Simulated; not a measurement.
# IrN6Ba2Ca, r2SCAN: a self-consistent calculation at fixed positions

Program: an electronic-structure code (development build), plane waves with its own PAW datasets. The cell is a known structure type with other elements put in, at an estimated volume. It was generated, and needn't be a real material.

## Input

Lengths are in Å, energies in eV and positions fractional. Keys for the starting density, mixing and convergence are left out.

```yaml
crystal:
  lattice:
    - [5.94419383, 0.0, 0.0]
    - [2.92886458, 5.17254388, 0.0]
    - [2.92886458, 1.70737919, 4.88262499]
  atoms:
    - { symbol: Ir, position: [0.5, 0.5, 0.5] }
    - { symbol: "N", position: [0.7222, 0.7222, 0.2747] }
    - { symbol: "N", position: [0.2747, 0.7222, 0.7222] }
    - { symbol: "N", position: [0.7222, 0.2747, 0.7222] }
    - { symbol: "N", position: [0.2778, 0.2778, 0.7253] }
    - { symbol: "N", position: [0.2778, 0.7253, 0.2778] }
    - { symbol: "N", position: [0.7253, 0.2778, 0.2778] }
    - { symbol: Ba, position: [0.2505, 0.2505, 0.2505] }
    - { symbol: Ba, position: [0.7495, 0.7495, 0.7495] }
    - { symbol: Ca, position: [0.0, 0.0, 0.0] }
kpoints:
  mp_grid: { grid: [4, 4, 4], shift: [0.0, 0.0, 0.0] }
magnetization:
  spin_polarized: false
scf:
  occupations: { method: fermi_dirac, width: 0.036 }
  lower_state_search: "off"
hamiltonian:
  pseudopotentials: { kind: paw }
  xc: r2scan
basis:
  ecutwfc: 500
```

## Result

- Free energy: -28004.8805 eV per cell, -2800.4880 eV per atom (its zero depends on the PAW datasets)
- Energy extrapolated to zero smearing: -28004.8599 eV per cell
- Valence electrons: 77
- k-points at the start of the run: 13
- Spin: not polarised

Electrons near each atom are the smooth valence density's integral over a sphere (radii in Å: Ir 1.40, N 1.02, Ba 1.40, Ca 1.40). The spheres may overlap, only waves up to 11 Å⁻¹ are summed, and the values aren't ionic charges.

| Atom | Electrons |
|---|---|
| Ir 1 | 17.65 |
| N 2 | 4.83 |
| N 3 | 4.83 |
| N 4 | 4.83 |
| N 5 | 4.83 |
| N 6 | 4.83 |
| N 7 | 4.83 |
| Ba 8 | 7.38 |
| Ba 9 | 7.38 |
| Ca 10 | 8.82 |

Long-wave Fourier components of the smooth valence density, as its integral over the cell times exp(-iG·r), in electrons:

| h k l | d, Å | Re | Im |
|---|---|---|---|
| 0 1 0 | 4.883 | -10.0 | 0.00 |
| 1 0 0 | 4.883 | -10.0 | 0.00 |
| 0 0 1 | 4.883 | -10.0 | 0.00 |
| 1 1 1 | 4.836 | -10.5 | 0.00 |
| 1 1 0 | 4.218 | 17.5 | 0.00 |
| 0 1 1 | 4.218 | 17.5 | 0.00 |
| 1 0 1 | 4.218 | 17.5 | 0.00 |
| 0 1 -1 | 2.994 | 16.0 | 0.00 |
| 1 0 -1 | 2.994 | 16.0 | 0.00 |
| 1 -1 0 | 2.994 | 16.0 | 0.00 |
| 1 1 2 | 2.972 | 16.0 | 0.00 |
| 1 2 1 | 2.972 | 16.0 | 0.00 |
| 2 1 1 | 2.972 | 16.0 | 0.00 |
| 1 -1 1 | 2.552 | -2.23 | 0.00 |

This state isn't known to be the ground state.
